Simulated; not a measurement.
# Si4Lu2Ru4, r2SCAN: a self-consistent calculation at fixed positions

Program: an electronic-structure code (development build), plane waves with its own PAW datasets. The cell is a slab in vacuum. It was generated, and needn't be a real material.

## Input

Lengths are in Å, energies in eV and positions fractional. Keys for the starting density, mixing and convergence are left out.

```yaml
crystal:
  lattice:
    - [4.077728, 0.0, 0.0]
    - [1.994005, -5.287567, 0.0]
    - [0.0, 0.0, 17.875367]
  atoms:
    - { symbol: Si, position: [0.35633, 0.325094, 0.052267] }
    - { symbol: Si, position: [0.261541, 0.60946, 0.268438] }
    - { symbol: Si, position: [0.564688, 0.871784, 0.096057] }
    - { symbol: Si, position: [0.453628, 0.143368, 0.328218] }
    - { symbol: Lu, position: [0.840033, 0.281293, 0.183612] }
    - { symbol: Lu, position: [0.686374, 0.562877, 0.397374] }
    - { symbol: Ru, position: [0.784384, 0.484315, 0.030061] }
    - { symbol: Ru, position: [0.580326, 0.865612, 0.240412] }
    - { symbol: Ru, position: [0.198056, 0.677636, 0.137055] }
    - { symbol: Ru, position: [0.031089, 0.954066, 0.340866] }
kpoints:
  mp_grid: { grid: [5, 4, 1], shift: [0.0, 0.5, 0.0] }
magnetization:
  spin_polarized: false
scf:
  occupations: { method: fermi_dirac }
  lower_state_search: "off"
hamiltonian:
  pseudopotentials: { kind: paw }
  xc: r2scan
basis:
  ecutwfc: 500
```

## Result

- Free energy: -55607.3465 eV per cell, -5560.7346 eV per atom (its zero depends on the PAW datasets)
- Energy extrapolated to zero smearing: -55607.2384 eV per cell
- Valence electrons: 130
- k-points at the start of the run: 10
- Spin: not polarised

Electrons near each atom are the smooth valence density's integral over a sphere (radii in Å: Si 1.40, Lu 1.40, Ru 1.40). The spheres may overlap, only waves up to 11 Å⁻¹ are summed, and the values aren't ionic charges.

| Atom | Electrons |
|---|---|
| Si 1 | 3.92 |
| Si 2 | 4.00 |
| Si 3 | 3.73 |
| Si 4 | 4.14 |
| Lu 5 | 22.79 |
| Lu 6 | 22.68 |
| Ru 7 | 15.37 |
| Ru 8 | 15.54 |
| Ru 9 | 15.47 |
| Ru 10 | 15.54 |

Long-wave Fourier components of the smooth valence density, as its integral over the cell times exp(-iG·r), in electrons:

| h k l | d, Å | Re | Im |
|---|---|---|---|
| 0 0 1 | 17.875 | 13.1 | -92.0 |
| 0 0 2 | 8.938 | -20.3 | -4.98 |
| 0 0 3 | 5.958 | 3.04 | -19.2 |
| 0 1 0 | 5.288 | -21.0 | 11.0 |
| 0 1 1 | 5.070 | -1.61 | -6.90 |
| 0 1 -1 | 5.070 | -17.5 | -12.7 |
| 0 1 2 | 4.551 | -38.5 | 5.54 |
| 0 1 -2 | 4.551 | -13.6 | -4.73 |
| 0 0 4 | 4.469 | -18.4 | 12.9 |
| 0 1 3 | 3.955 | 10.0 | 39.6 |
| 0 1 -3 | 3.955 | -7.37 | -18.8 |
| 1 0 0 | 3.815 | 5.64 | 34.5 |
| 1 1 0 | 3.794 | 19.1 | -35.2 |
| 1 0 1 | 3.731 | 27.3 | -6.99 |

This state isn't known to be the ground state.
